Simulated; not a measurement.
# PbF6ZnZr4Pd2, PBE: a self-consistent calculation at fixed positions

Program: an electronic-structure code (development build), plane waves with its own PAW datasets. The cell is a stack of two films. It was generated, and needn't be a real material.

## Input

Lengths are in Å, energies in eV and positions fractional. Keys for the starting density, mixing and convergence are left out.

```yaml
crystal:
  lattice:
    - [5.374666, -0.068887, 0.052593]
    - [2.05935, -5.286377, 0.019255]
    - [0.09156, 0.000452, 9.527377]
  atoms:
    - { symbol: Pb, position: [0.957282, 0.797049, 0.415654], spin: 0.0 }
    - { symbol: F, position: [0.930971, 0.125226, 0.300783], spin: 0.0 }
    - { symbol: F, position: [0.435706, 0.223966, 0.152645], spin: 0.0 }
    - { symbol: F, position: [0.877152, 0.304684, 0.029147], spin: 0.0 }
    - { symbol: F, position: [0.341025, 0.746543, 0.088764], spin: 0.0 }
    - { symbol: F, position: [0.849169, 0.643625, 0.237069], spin: 0.0 }
    - { symbol: F, position: [0.403057, 0.570845, 0.362733], spin: 0.0 }
    - { symbol: Zn, position: [0.636361, 0.43664, 0.194682], spin: 0.0 }
    - { symbol: Zr, position: [0.668866, 0.753223, 0.638925], spin: 0.0 }
    - { symbol: Zr, position: [0.547246, 0.278035, 0.877552], spin: 0.0 }
    - { symbol: Zr, position: [0.540566, 0.279927, 0.484456], spin: 0.0 }
    - { symbol: Zr, position: [0.065932, 0.147483, 0.721986], spin: 0.0 }
    - { symbol: Pd, position: [0.403277, 0.812842, 0.915037], spin: 1.0 }
    - { symbol: Pd, position: [0.210409, 0.614794, 0.679632], spin: 1.0 }
kpoints:
  mp_grid: { grid: [4, 4, 2], shift: [0.0, 0.0, 0.5] }
magnetization:
  spin_polarized: true
scf:
  occupations: { method: fermi_dirac }
hamiltonian:
  pseudopotentials: { kind: paw }
  xc: pbe
basis:
  ecutwfc: 420
```

## Result

- Free energy: -50754.4723 eV per cell, -3625.3194 eV per atom (its zero depends on the PAW datasets)
- Energy extrapolated to zero smearing: -50754.3413 eV per cell
- Valence electrons: 152
- k-points at the start of the run: 16
- Spin: collinear, with every site's spin moment under 0.01 μB

Electrons near each atom are the smooth valence density's integral over a sphere (radii in Å: Pb 1.40, F 0.96, Zn 1.40, Zr 1.40, Pd 1.40). The spheres may overlap, only waves up to 11 Å⁻¹ are summed, and the values aren't ionic charges.

| Atom | Electrons |
|---|---|
| Pb 1 | 12.21 |
| F 2 | 6.70 |
| F 3 | 6.65 |
| F 4 | 6.66 |
| F 5 | 6.82 |
| F 6 | 6.72 |
| F 7 | 6.81 |
| Zn 8 | 11.75 |
| Zr 9 | 10.03 |
| Zr 10 | 9.79 |
| Zr 11 | 10.13 |
| Zr 12 | 9.92 |
| Pd 13 | 17.79 |
| Pd 14 | 17.43 |

Long-wave Fourier components of the smooth valence density, as its integral over the cell times exp(-iG·r), in electrons:

| h k l | d, Å | Re | Im |
|---|---|---|---|
| 0 0 1 | 9.526 | -1.41 | 3.86 |
| 0 1 0 | 5.260 | -16.0 | 12.1 |
| 1 0 0 | 4.982 | -18.7 | -2.91 |
| 0 0 2 | 4.763 | -11.9 | -2.68 |
| 0 1 -1 | 4.605 | 13.1 | -16.0 |
| 0 1 1 | 4.604 | -5.69 | -0.43 |
| 1 1 0 | 4.573 | 31.0 | 2.28 |
| 1 0 1 | 4.448 | 3.74 | -6.80 |
| 1 0 -1 | 4.383 | -40.8 | -3.39 |
| 1 1 1 | 4.149 | 7.40 | -37.2 |
| 1 1 -1 | 4.097 | 2.05 | -24.0 |
| 0 1 -2 | 3.531 | 11.7 | -12.1 |
| 0 1 2 | 3.530 | 7.80 | 16.3 |
| 1 0 2 | 3.475 | -13.5 | -3.21 |

This state isn't known to be the ground state.
